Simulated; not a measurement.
# C2Pt4, a composed functional: a self-consistent calculation at fixed positions

Program: an electronic-structure code (development build), plane waves with its own PAW datasets. The cell is a known structure type with other elements put in, at an estimated volume. It was generated, and needn't be a real material.

## Input

Lengths are in Å, energies in eV and positions fractional. Keys for the starting density, mixing and convergence are left out.

```yaml
crystal:
  lattice:
    - [0.0, 3.329521, 3.329521]
    - [3.329521, 0.0, 3.329521]
    - [3.329521, 3.329521, 0.0]
  atoms:
    - { symbol: C, position: [0.0, 0.0, 0.0] }
    - { symbol: C, position: [0.25, 0.25, 0.25] }
    - { symbol: Pt, position: [0.625, 0.625, 0.625] }
    - { symbol: Pt, position: [0.125, 0.625, 0.625] }
    - { symbol: Pt, position: [0.625, 0.625, 0.125] }
    - { symbol: Pt, position: [0.625, 0.125, 0.625] }
kpoints:
  mp_grid: { grid: [5, 5, 5], shift: [0.0, 0.0, 0.0] }
magnetization:
  spin_polarized: false
scf:
  occupations: { method: gaussian, width: 0.077 }
  lower_state_search: "off"
hamiltonian:
  pseudopotentials: { kind: paw }
  xc: { exchange: r2scan, correlation: pbe }
basis:
  ecutwfc: 500
```

## Result

- Free energy: -50623.7975 eV per cell, -8437.2996 eV per atom (its zero depends on the PAW datasets)
- Energy extrapolated to zero smearing: -50623.7909 eV per cell
- Valence electrons: 80
- k-points at the start of the run: 10
- Spin: not polarised

Electrons near each atom are the smooth valence density's integral over a sphere (radii in Å: C 1.06, Pt 1.40). The spheres may overlap, only waves up to 11 Å⁻¹ are summed, and the values aren't ionic charges.

| Atom | Electrons |
|---|---|
| C 1 | 3.10 |
| C 2 | 3.10 |
| Pt 3 | 18.09 |
| Pt 4 | 18.09 |
| Pt 5 | 18.09 |
| Pt 6 | 18.09 |

Long-wave Fourier components of the smooth valence density, as its integral over the cell times exp(-iG·r), in electrons:

| h k l | d, Å | Re | Im |
|---|---|---|---|
| 0 0 1 | 3.845 | -15.7 | 15.7 |
| 0 1 0 | 3.845 | -15.7 | 15.7 |
| 1 0 0 | 3.845 | -15.7 | 15.7 |
| 1 1 1 | 3.845 | -15.7 | -15.7 |
| 0 1 -1 | 2.354 | 2.92 | 0.00 |
| 1 0 -1 | 2.354 | 2.92 | 0.00 |
| 1 1 2 | 2.354 | 2.92 | 0.00 |
| 1 2 1 | 2.354 | 2.92 | 0.00 |
| 1 -1 0 | 2.354 | 2.92 | 0.00 |
| 2 1 1 | 2.354 | 2.92 | 0.00 |
| 0 1 2 | 2.008 | 10.2 | 10.2 |
| 0 2 1 | 2.008 | 10.2 | 10.2 |
| 1 0 2 | 2.008 | 10.2 | 10.2 |
| 1 1 -1 | 2.008 | 10.2 | -10.2 |

This state isn't known to be the ground state.
